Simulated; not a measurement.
# N2Ti2I2, a composed functional: a self-consistent calculation at fixed positions

Program: an electronic-structure code (development build), plane waves with its own PAW datasets. The cell matches entry 1537488 of the Crystallography Open Database, at 0.977 times its volume per atom.

## Input

Lengths are in Å, energies in eV and positions fractional. Keys for the starting density, mixing and convergence are left out.

```yaml
crystal:
  lattice:
    - [3.91098351, 0.0, 0.0]
    - [0.0, 3.48822812, 0.0]
    - [0.0, 0.0, 8.88679455]
  atoms:
    - { symbol: "N", position: [0.0, 0.0, 0.97] }
    - { symbol: "N", position: [0.5, 0.5, 0.03] }
    - { symbol: Ti, position: [0.0, 0.5, 0.08], spin: 1.0 }
    - { symbol: Ti, position: [0.5, 0.0, 0.92], spin: 1.0 }
    - { symbol: I, position: [0.0, 0.0, 0.315] }
    - { symbol: I, position: [0.5, 0.5, 0.685] }
kpoints:
  mp_grid: { grid: [3, 3, 1], shift: [0, 0, 0] }
magnetization:
  spin_polarized: true
scf:
  occupations: { method: fermi_dirac, width: 0.1063 }
hamiltonian:
  pseudopotentials: { kind: paw }
  xc:
    exchange: pbe
    correlation: pbe
    exx: { coeff: 0.41, omega: 0.249 }
basis:
  ecutwfc: 420
```

## Result

The hybrid ran on the mesh above. Its free energy and density were then corrected to a 5×5×2 mesh, by adding the change that a PBE run showed between the two meshes.

- Free energy: -20814.0780 eV per cell, -3469.0130 eV per atom (its zero depends on the PAW datasets)
- Valence electrons: 68
- k-points at the start of the run: 4
- Spin: collinear, with every site's spin moment under 0.01 μB

Electrons near each atom are the smooth valence density's integral over a sphere (radii in Å: N 1.02, Ti 1.40, I 1.40). The spheres may overlap, only waves up to 11 Å⁻¹ are summed, and the values aren't ionic charges.

| Atom | Electrons |
|---|---|
| N 1 | 5.10 |
| N 2 | 5.10 |
| Ti 3 | 11.51 |
| Ti 4 | 11.51 |
| I 5 | 15.22 |
| I 6 | 15.22 |

Long-wave Fourier components of the smooth valence density, as its integral over the cell times exp(-iG·r), in electrons:

| h k l | d, Å | Re | Im |
|---|---|---|---|
| 0 0 1 | 8.887 | 16.3 | 0.00 |
| 0 0 2 | 4.443 | -0.34 | 0.00 |
| 1 0 1 | 3.580 | 0.00 | -27.5 |
| 1 0 -1 | 3.580 | 0.00 | 27.5 |
| 0 1 1 | 3.247 | 0.00 | -11.2 |
| 0 1 -1 | 3.247 | 0.00 | 11.2 |
| 0 0 3 | 2.962 | 25.6 | 0.00 |
| 1 0 2 | 2.936 | 0.00 | 5.09 |
| 1 0 -2 | 2.936 | 0.00 | -5.09 |
| 0 1 2 | 2.744 | 0.00 | 27.1 |
| 0 1 -2 | 2.744 | 0.00 | -27.1 |
| 1 1 0 | 2.603 | 11.3 | 0.00 |
| 1 -1 0 | 2.603 | 11.3 | 0.00 |
| 1 1 1 | 2.498 | -11.5 | 0.00 |

This state isn't known to be the ground state.
